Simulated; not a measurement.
# Cs2CdCl3, PBE: a self-consistent calculation at fixed positions

Program: an electronic-structure code (development build), plane waves with its own PAW datasets. The cell is a crystal's, with a point defect. It was generated, and needn't be a real material.

## Input

Lengths are in Å, energies in eV and positions fractional. Keys for the starting density, mixing and convergence are left out.

```yaml
crystal:
  lattice:
    - [-0.000449, 5.402184, -0.00048]
    - [5.409542, -0.000449, 0.001971]
    - [2.701385, 2.701638, -8.671771]
  atoms:
    - { symbol: Cs, position: [0.356811, 0.372288, 0.285568] }
    - { symbol: Cs, position: [0.654447, 0.636845, 0.694889] }
    - { symbol: Cd, position: [0.97877, 0.98571, 0.006167] }
    - { symbol: Cl, position: [0.161309, 0.134462, 0.698005] }
    - { symbol: Cl, position: [0.861969, 0.848563, 0.293328] }
    - { symbol: Cl, position: [0.486302, 0.03091, 0.993291] }
kpoints:
  mp_grid: { grid: [4, 4, 2], shift: [0.5, 0.0, 0.0] }
magnetization:
  spin_polarized: false
scf:
  occupations: { method: fermi_dirac }
  lower_state_search: "off"
hamiltonian:
  pseudopotentials: { kind: paw }
  xc: pbe
basis:
  ecutwfc: 420
```

## Result

- Free energy: -22842.8020 eV per cell, -3807.1337 eV per atom (its zero depends on the PAW datasets)
- Energy extrapolated to zero smearing: -22842.7849 eV per cell
- Valence electrons: 59
- k-points at the start of the run: 16
- Spin: not polarised

Electrons near each atom are the smooth valence density's integral over a sphere (radii in Å: Cs 1.40, Cd 1.40, Cl 1.28). The spheres may overlap, only waves up to 11 Å⁻¹ are summed, and the values aren't ionic charges.

| Atom | Electrons |
|---|---|
| Cs 1 | 6.67 |
| Cs 2 | 6.67 |
| Cd 3 | 18.66 |
| Cl 4 | 6.19 |
| Cl 5 | 6.22 |
| Cl 6 | 6.19 |

Long-wave Fourier components of the smooth valence density, as its integral over the cell times exp(-iG·r), in electrons:

| h k l | d, Å | Re | Im |
|---|---|---|---|
| 0 0 1 | 8.672 | 17.2 | -0.78 |
| 0 1 0 | 5.165 | 21.9 | 1.03 |
| 0 1 1 | 5.163 | 23.1 | 0.35 |
| 1 0 1 | 5.158 | 11.1 | 0.42 |
| 1 0 0 | 5.157 | 11.0 | 1.53 |
| 0 0 2 | 4.336 | 4.16 | -2.36 |
| 0 1 -1 | 3.952 | 19.3 | -0.10 |
| 0 1 2 | 3.949 | 20.0 | -0.50 |
| 1 0 2 | 3.948 | 10.3 | 0.99 |
| 1 0 -1 | 3.947 | 10.1 | 2.53 |
| 1 -1 0 | 3.823 | 29.0 | -1.87 |
| 1 1 1 | 3.822 | 28.7 | 3.20 |
| 1 -1 1 | 3.499 | 7.02 | -1.14 |
| 1 1 0 | 3.498 | 6.26 | 3.87 |

This state isn't known to be the ground state.
